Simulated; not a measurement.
# Cu2As2O7, a composed functional: a self-consistent calculation at fixed positions

Program: an electronic-structure code (development build), plane waves with its own PAW datasets. The cell is a slab in vacuum. It was generated, and needn't be a real material.

## Input

Lengths are in Å, energies in eV and positions fractional. Keys for the starting density, mixing and convergence are left out.

```yaml
crystal:
  lattice:
    - [5.381115, 0.0, 0.0]
    - [0.086091, 8.032981, 0.0]
    - [0.0, 0.0, 11.928148]
  atoms:
    - { symbol: Cu, position: [0.339203, 0.817957, 0.080395], spin: 1.0 }
    - { symbol: Cu, position: [0.784476, 0.634534, 0.190095], spin: 1.0 }
    - { symbol: As, position: [0.29451, 0.375357, 0.112382] }
    - { symbol: As, position: [0.929909, 0.086966, 0.145822] }
    - { symbol: O, position: [0.105964, 0.241341, 0.126764] }
    - { symbol: O, position: [0.638898, 0.797685, 0.238633] }
    - { symbol: O, position: [0.643799, 0.656914, 0.028739] }
    - { symbol: O, position: [0.534376, 0.387946, 0.175072] }
    - { symbol: O, position: [0.027145, 0.885027, 0.150018] }
    - { symbol: O, position: [0.662979, 0.059816, 0.068837] }
    - { symbol: O, position: [0.119827, 0.580596, 0.107836] }
kpoints:
  mp_grid: { grid: [4, 3, 1], shift: [0.5, 0.0, 0.0] }
magnetization:
  spin_polarized: true
scf:
  occupations: { method: fermi_dirac }
hamiltonian:
  pseudopotentials: { kind: paw }
  xc: { exchange: r2scan, correlation: pbesol }
basis:
  ecutwfc: 500
```

## Result

- Free energy: -26981.5532 eV per cell, -2452.8685 eV per atom (its zero depends on the PAW datasets)
- Energy extrapolated to zero smearing: -26981.5181 eV per cell
- Valence electrons: 110
- k-points at the start of the run: 6
- Spin: collinear
- Total spin moment of the cell: about 4.0 μB

Electrons near each atom are the smooth valence density's integral over a sphere (radii in Å: Cu 1.40, As 1.40, O 0.95). The spheres may overlap, only waves up to 11 Å⁻¹ are summed, and the values aren't ionic charges. The spin moments are the program's own, from other spheres that don't overlap.

| Atom | Electrons | Spin moment, μB |
|---|---|---|
| Cu 1 | 18.12 | 0.56 |
| Cu 2 | 19.18 | 0.67 |
| As 3 | 17.18 | -0.02 |
| As 4 | 16.22 | 0.04 |
| O 5 | 6.34 | 0.01 |
| O 6 | 5.56 | 0.79 |
| O 7 | 5.32 | 1.13 |
| O 8 | 5.99 | -0.05 |
| O 9 | 5.76 | 0.15 |
| O 10 | 5.66 | 0.18 |
| O 11 | 5.61 | 0.03 |

Long-wave Fourier components of the smooth valence density, as its integral over the cell times exp(-iG·r), in electrons:

| h k l | d, Å | Re | Im |
|---|---|---|---|
| 0 0 1 | 11.928 | 69.3 | -74.4 |
| 0 1 0 | 8.033 | -3.36 | 18.5 |
| 0 1 1 | 6.663 | 11.9 | 13.8 |
| 0 1 -1 | 6.663 | -10.9 | 5.15 |
| 0 0 2 | 5.964 | -5.40 | -80.2 |
| 1 0 0 | 5.381 | 0.90 | 2.09 |
| 1 0 1 | 4.905 | 5.68 | -14.0 |
| 1 0 -1 | 4.905 | -8.98 | -3.21 |
| 0 1 2 | 4.789 | 12.0 | -0.39 |
| 0 1 -2 | 4.789 | 1.25 | -2.33 |
| 1 1 0 | 4.493 | -1.89 | -7.94 |
| 1 -1 0 | 4.449 | 18.9 | 9.63 |
| 1 1 1 | 4.205 | -0.31 | -0.18 |
| 1 1 -1 | 4.205 | 8.33 | -8.00 |

This state isn't known to be the ground state.
